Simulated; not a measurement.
# Ni6C2, r2SCAN: a self-consistent calculation at fixed positions

Program: an electronic-structure code (development build), plane waves with its own PAW datasets. The cell is a slab in vacuum. It was generated, and needn't be a real material.

## Input

Lengths are in Å, energies in eV and positions fractional. Keys for the starting density, mixing and convergence are left out.

```yaml
crystal:
  lattice:
    - [4.640792, 0.0, 0.0]
    - [-2.542628, -3.982324, 0.0]
    - [0.0, 0.0, 20.24531345]
  atoms:
    - { symbol: Ni, position: [0.871194, 0.459792, 0.46917522] }
    - { symbol: Ni, position: [0.224552, 0.115107, 0.47376105] }
    - { symbol: Ni, position: [0.55326, 0.80178, 0.47218647] }
    - { symbol: Ni, position: [0.509344, 0.126766, 0.57818948] }
    - { symbol: Ni, position: [0.216694, 0.488377, 0.58014975] }
    - { symbol: Ni, position: [0.875544, 0.785704, 0.57599128] }
    - { symbol: C, position: [0.201929, 0.797008, 0.52305342] }
    - { symbol: C, position: [0.533219, 0.457001, 0.41985026] }
kpoints:
  mp_grid: { grid: [5, 5, 1], shift: [0.0, 0.5, 0.0] }
magnetization:
  spin_polarized: false
scf:
  occupations: { method: fermi_dirac }
  lower_state_search: "off"
hamiltonian:
  pseudopotentials: { kind: paw }
  xc: r2scan
efield:
  axis: 3
  dipole_correction: true
basis:
  ecutwfc: 500
```

## Result

- Free energy: -35567.9252 eV per cell, -4445.9907 eV per atom (its zero depends on the PAW datasets)
- Energy extrapolated to zero smearing: -35567.8121 eV per cell
- Valence electrons: 116
- k-points at the start of the run: 13
- Spin: not polarised

Electrons near each atom are the smooth valence density's integral over a sphere (radii in Å: Ni 1.38, C 1.06). The spheres may overlap, only waves up to 11 Å⁻¹ are summed, and the values aren't ionic charges.

| Atom | Electrons |
|---|---|
| Ni 1 | 18.12 |
| Ni 2 | 18.35 |
| Ni 3 | 18.00 |
| Ni 4 | 17.81 |
| Ni 5 | 17.66 |
| Ni 6 | 17.82 |
| C 7 | 4.43 |
| C 8 | 3.66 |

Long-wave Fourier components of the smooth valence density, as its integral over the cell times exp(-iG·r), in electrons:

| h k l | d, Å | Re | Im |
|---|---|---|---|
| 0 0 1 | 20.245 | -107 | 14.4 |
| 0 0 2 | 10.123 | 83.9 | -23.2 |
| 0 0 3 | 6.748 | -52.0 | 22.6 |
| 0 0 4 | 5.061 | 19.5 | -12.1 |
| 1 -1 0 | 4.106 | -1.33 | -8.89 |
| 0 0 5 | 4.049 | 6.59 | -5.90 |
| 1 -1 1 | 4.024 | 1.81 | 6.85 |
| 1 -1 -1 | 4.024 | 0.97 | 9.82 |
| 0 1 0 | 3.982 | -1.53 | 5.45 |
| 1 0 0 | 3.912 | -4.61 | -4.46 |
| 0 1 1 | 3.907 | -0.92 | -4.38 |
| 0 1 -1 | 3.907 | 2.71 | -6.04 |
| 1 0 1 | 3.841 | 7.07 | 4.88 |
| 1 0 -1 | 3.841 | 1.04 | 3.13 |

This state isn't known to be the ground state.
